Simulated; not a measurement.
# AuY, PBE: a self-consistent calculation at fixed positions

Program: an electronic-structure code (development build), plane waves with its own PAW datasets. The cell is a known structure type with other elements put in, then strained and with its atoms displaced. It was generated, and needn't be a real material.

## Input

Lengths are in Å, energies in eV and positions fractional. Keys for the starting density, mixing and convergence are left out.

```yaml
crystal:
  lattice:
    - [3.558084, -0.038421, 0.016103]
    - [-0.038421, 3.560466, 0.01725]
    - [0.016103, 0.01725, 3.582892]
  atoms:
    - { symbol: Au, position: [0.036373, 0.994143, 0.970359] }
    - { symbol: "Y", position: [0.435074, 0.456345, 0.440951] }
kpoints:
  mp_grid: { grid: [5, 5, 5], shift: [0.5, 0.0, 0.5] }
magnetization:
  spin_polarized: false
scf:
  occupations: { method: fermi_dirac }
  lower_state_search: "off"
hamiltonian:
  pseudopotentials: { kind: paw }
  xc: pbe
basis:
  ecutwfc: 420
```

## Result

- Free energy: -16999.5092 eV per cell, -8499.7546 eV per atom (its zero depends on the PAW datasets)
- Energy extrapolated to zero smearing: -16999.4900 eV per cell
- Valence electrons: 30
- k-points at the start of the run: 63
- Spin: not polarised

Electrons near each atom are the smooth valence density's integral over a sphere (radii in Å: Au 1.40, Y 1.40). The spheres may overlap, only waves up to 11 Å⁻¹ are summed, and the values aren't ionic charges.

| Atom | Electrons |
|---|---|
| Au 1 | 17.95 |
| Y 2 | 8.93 |

Long-wave Fourier components of the smooth valence density, as its integral over the cell times exp(-iG·r), in electrons:

| h k l | d, Å | Re | Im |
|---|---|---|---|
| 0 0 1 | 3.583 | 7.37 | 0.20 |
| 0 1 0 | 3.560 | 7.39 | -1.22 |
| 1 0 0 | 3.557 | 7.32 | -5.57 |
| 1 -1 0 | 2.544 | 13.7 | -2.02 |
| 0 1 1 | 2.538 | 12.9 | 4.69 |
| 1 0 1 | 2.536 | 12.8 | 2.51 |
| 0 1 -1 | 2.513 | 13.7 | -1.85 |
| 1 0 -1 | 2.513 | 13.0 | -3.77 |
| 1 1 0 | 2.490 | 12.6 | 0.73 |
| 1 -1 -1 | 2.075 | 3.61 | -2.49 |
| 1 -1 1 | 2.074 | 4.62 | -2.09 |
| 1 1 1 | 2.057 | 5.73 | -2.72 |
| 1 1 -1 | 2.032 | 3.77 | -3.54 |
| 0 0 2 | 1.791 | 6.92 | 3.53 |

This state isn't known to be the ground state.
